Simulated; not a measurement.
# O8LiFe2P2, PBE: a self-consistent calculation at fixed positions

Program: an electronic-structure code (development build), plane waves with its own PAW datasets. The cell is a crystal's, with a point defect. It was generated, and needn't be a real material.

## Input

Lengths are in Å, energies in eV and positions fractional. Keys for the starting density, mixing and convergence are left out.

```yaml
crystal:
  lattice:
    - [2.683072, 4.263784, -0.061064]
    - [2.691953, -4.269725, -0.093333]
    - [0.172157, -0.024068, -6.362815]
  atoms:
    - { symbol: O, position: [0.683479, 0.769744, 0.739625] }
    - { symbol: O, position: [0.311118, 0.251991, 0.261452] }
    - { symbol: O, position: [0.77285, 0.698942, 0.25111] }
    - { symbol: O, position: [0.229189, 0.292639, 0.748843] }
    - { symbol: Li, position: [0.65415, 0.308148, 0.757358] }
    - { symbol: Fe, position: [0.001772, 0.998922, 0.016949] }
    - { symbol: Fe, position: [0.999384, 0.006106, 0.481778] }
    - { symbol: P, position: [0.337918, 0.633516, 0.765105] }
    - { symbol: P, position: [0.641013, 0.332842, 0.266405] }
    - { symbol: O, position: [0.240024, 0.781664, 0.932313] }
    - { symbol: O, position: [0.792384, 0.267425, 0.461505] }
    - { symbol: O, position: [0.746883, 0.233507, 0.029749] }
    - { symbol: O, position: [0.254231, 0.782698, 0.558558] }
kpoints:
  mp_grid: { grid: [4, 4, 3], shift: [0.5, 0.0, 0.0] }
magnetization:
  spin_polarized: false
scf:
  occupations: { method: gaussian, width: 0.1044 }
  lower_state_search: "off"
hamiltonian:
  pseudopotentials: { kind: paw }
  xc: pbe
basis:
  ecutwfc: 420
```

## Result

- Free energy: -15215.6653 eV per cell, -1170.4358 eV per atom (its zero depends on the PAW datasets)
- Energy extrapolated to zero smearing: -15215.6290 eV per cell
- Valence electrons: 93
- k-points at the start of the run: 24
- Spin: not polarised

Electrons near each atom are the smooth valence density's integral over a sphere (radii in Å: O 0.95, Li 1.40, Fe 1.40, P 1.39). The spheres may overlap, only waves up to 11 Å⁻¹ are summed, and the values aren't ionic charges.

| Atom | Electrons |
|---|---|
| O 1 | 5.82 |
| O 2 | 5.86 |
| O 3 | 5.73 |
| O 4 | 5.83 |
| Li 5 | 3.24 |
| Fe 6 | 15.43 |
| Fe 7 | 15.51 |
| P 8 | 9.06 |
| P 9 | 8.10 |
| O 10 | 5.88 |
| O 11 | 5.83 |
| O 12 | 5.68 |
| O 13 | 5.74 |

Long-wave Fourier components of the smooth valence density, as its integral over the cell times exp(-iG·r), in electrons:

| h k l | d, Å | Re | Im |
|---|---|---|---|
| 0 0 1 | 6.355 | -0.82 | 1.28 |
| 0 1 0 | 4.548 | 22.3 | -2.90 |
| 1 0 0 | 4.540 | 21.0 | 1.17 |
| 1 -1 0 | 4.267 | 21.3 | -1.90 |
| 0 1 1 | 3.792 | -7.11 | -1.46 |
| 1 0 1 | 3.772 | 7.90 | -4.22 |
| 1 0 -1 | 3.621 | -9.01 | 4.10 |
| 0 1 -1 | 3.612 | 8.65 | 2.68 |
| 1 -1 -1 | 3.555 | 8.74 | 4.38 |
| 1 -1 1 | 3.530 | -9.87 | -6.66 |
| 0 0 2 | 3.178 | 14.1 | 1.93 |
| 1 1 0 | 2.684 | 25.2 | -1.88 |
| 0 1 2 | 2.670 | 27.1 | -0.89 |
| 1 0 2 | 2.658 | 26.7 | 0.94 |

This state isn't known to be the ground state.
